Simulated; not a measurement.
# Fe5Gd, PBE +U: a self-consistent calculation at fixed positions

Program: an electronic-structure code (development build), plane waves with its own PAW datasets. The cell matches entry 1524999 of the Crystallography Open Database, at 1.019 times its volume per atom.

## Input

Lengths are in Å, energies in eV and positions fractional. Keys for the starting density, mixing and convergence are left out.

```yaml
crystal:
  lattice:
    - [4.95166019, 0.0, 0.0]
    - [-2.47583009, 4.28825849, 0.0]
    - [0.0, 0.0, 4.13644784]
  atoms:
    - { symbol: Fe, position: [0.5, 0.0, 0.5], spin: 4.0 }
    - { symbol: Fe, position: [0.5, 0.5, 0.5], spin: 4.0 }
    - { symbol: Fe, position: [0.0, 0.5, 0.5], spin: 4.0 }
    - { symbol: Fe, position: [0.3333, 0.6667, 0.0], spin: 4.0 }
    - { symbol: Fe, position: [0.6666, 0.3333, 0.0], spin: 4.0 }
    - { symbol: Gd, position: [0.0, 0.0, 0.0], spin: 7.0 }
kpoints:
  mp_grid: { grid: [4, 4, 4], shift: [0.0, 0.0, 0.5] }
magnetization:
  spin_polarized: true
scf:
  occupations: { method: fermi_dirac }
hamiltonian:
  pseudopotentials: { kind: paw }
  xc: pbe
  hubbard:
    projectors: all-electron-ortho-atomic
    sites:
      - { species: Fe, l: d, u_eff: 2.63 }
      - { species: Gd, l: f, u_eff: 2.18 }
basis:
  ecutwfc: 420
```

## Result

- Free energy: -31725.4061 eV per cell, -5287.5677 eV per atom (its zero depends on the PAW datasets)
- Energy extrapolated to zero smearing: -31725.3413 eV per cell
- Valence electrons: 98
- k-points at the start of the run: 32 (the crystal's symmetry wasn't imposed)
- Spin: collinear
- Total spin moment of the cell: about 5.2 μB

Electrons near each atom are the smooth valence density's integral over a sphere (radii in Å: Fe 1.40, Gd 1.40). The spheres may overlap, only waves up to 11 Å⁻¹ are summed, and the values aren't ionic charges. The spin moments are the program's own, from other spheres that don't overlap.

| Atom | Electrons | Spin moment, μB |
|---|---|---|
| Fe 1 | 15.89 | 2.71 |
| Fe 2 | 15.89 | 2.71 |
| Fe 3 | 15.89 | 2.71 |
| Fe 4 | 15.85 | 2.68 |
| Fe 5 | 15.85 | 2.68 |
| Gd 6 | 15.86 | -7.33 |

Long-wave Fourier components of the smooth valence density, as its integral over the cell times exp(-iG·r), in electrons:

| h k l | d, Å | Re | Im |
|---|---|---|---|
| 1 0 0 | 4.288 | -13.5 | 0.00 |
| 1 -1 0 | 4.288 | -13.5 | 0.00 |
| 0 1 0 | 4.288 | -13.5 | 0.00 |
| 0 0 1 | 4.136 | -0.16 | 0.00 |
| 1 0 1 | 2.977 | 10.4 | 0.00 |
| 1 0 -1 | 2.977 | 10.4 | 0.00 |
| 1 -1 1 | 2.977 | 10.4 | 0.00 |
| 1 -1 -1 | 2.977 | 10.4 | 0.00 |
| 0 1 1 | 2.977 | 10.4 | 0.00 |
| 0 1 -1 | 2.977 | 10.4 | 0.00 |
| 2 -1 0 | 2.476 | 18.7 | 0.01 |
| 1 1 0 | 2.476 | 18.7 | 0.01 |
| 1 -2 0 | 2.476 | 18.7 | 0.01 |
| 2 0 0 | 2.144 | 25.0 | -0.01 |

This state isn't known to be the ground state.
